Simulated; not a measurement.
# GeRbI3, a composed functional: a self-consistent calculation at fixed positions

Program: an electronic-structure code (development build), plane waves with its own PAW datasets. The cell is strained, with displaced atoms. It was generated, and needn't be a real material.

## Input

Lengths are in Å, energies in eV and positions fractional. Keys for the starting density, mixing and convergence are left out.

```yaml
crystal:
  lattice:
    - [6.059617, -0.018287, 0.047194]
    - [-0.018287, 6.065468, -0.03195]
    - [0.047194, -0.03195, 6.023473]
  atoms:
    - { symbol: Ge, position: [0.97905, 0.986015, 0.018914] }
    - { symbol: Rb, position: [0.524396, 0.470151, 0.507546] }
    - { symbol: I, position: [0.498248, 0.979237, 0.985701] }
    - { symbol: I, position: [0.003901, 0.523687, 0.018049] }
    - { symbol: I, position: [0.959182, 0.996875, 0.503598] }
kpoints:
  mp_grid: { grid: [3, 3, 3], shift: [0.5, 0.0, 0.5] }
magnetization:
  spin_polarized: false
scf:
  occupations: { method: gaussian, width: 0.1056 }
  lower_state_search: "off"
hamiltonian:
  pseudopotentials: { kind: paw }
  xc: { exchange: r2scan, correlation: pbe }
basis:
  ecutwfc: 500
```

## Result

- Free energy: -30166.8981 eV per cell, -6033.3796 eV per atom (its zero depends on the PAW datasets)
- Energy extrapolated to zero smearing: -30166.8981 eV per cell
- Valence electrons: 74
- k-points at the start of the run: 14
- Spin: not polarised

Electrons near each atom are the smooth valence density's integral over a sphere (radii in Å: Ge 1.40, Rb 1.40, I 1.40). The spheres may overlap, only waves up to 11 Å⁻¹ are summed, and the values aren't ionic charges.

| Atom | Electrons |
|---|---|
| Ge 1 | 12.40 |
| Rb 2 | 7.44 |
| I 3 | 15.10 |
| I 4 | 15.08 |
| I 5 | 15.10 |

Long-wave Fourier components of the smooth valence density, as the integral over the cell of the density times exp(-iG·r), in electrons:

| h k l | d, Å | Re | Im |
|---|---|---|---|
| 0 1 0 | 6.065 | 20.2 | 4.16 |
| 1 0 0 | 6.059 | 19.5 | 5.93 |
| 0 0 1 | 6.023 | 19.8 | -1.14 |
| 1 0 1 | 4.305 | 4.16 | -7.13 |
| 1 -1 0 | 4.299 | 3.49 | 1.51 |
| 0 1 -1 | 4.296 | 3.62 | 4.09 |
| 1 1 0 | 4.274 | 3.58 | 6.52 |
| 0 1 1 | 4.251 | 4.07 | 6.64 |
| 1 0 -1 | 4.239 | 4.08 | 0.74 |
| 1 -1 1 | 3.530 | -28.5 | -1.12 |
| 1 1 1 | 3.491 | -27.8 | -1.16 |
| 1 1 -1 | 3.480 | -28.8 | -0.24 |
| 1 -1 -1 | 3.469 | -27.6 | -0.14 |
| 0 2 0 | 3.033 | 43.1 | 3.17 |

This state isn't known to be the ground state.
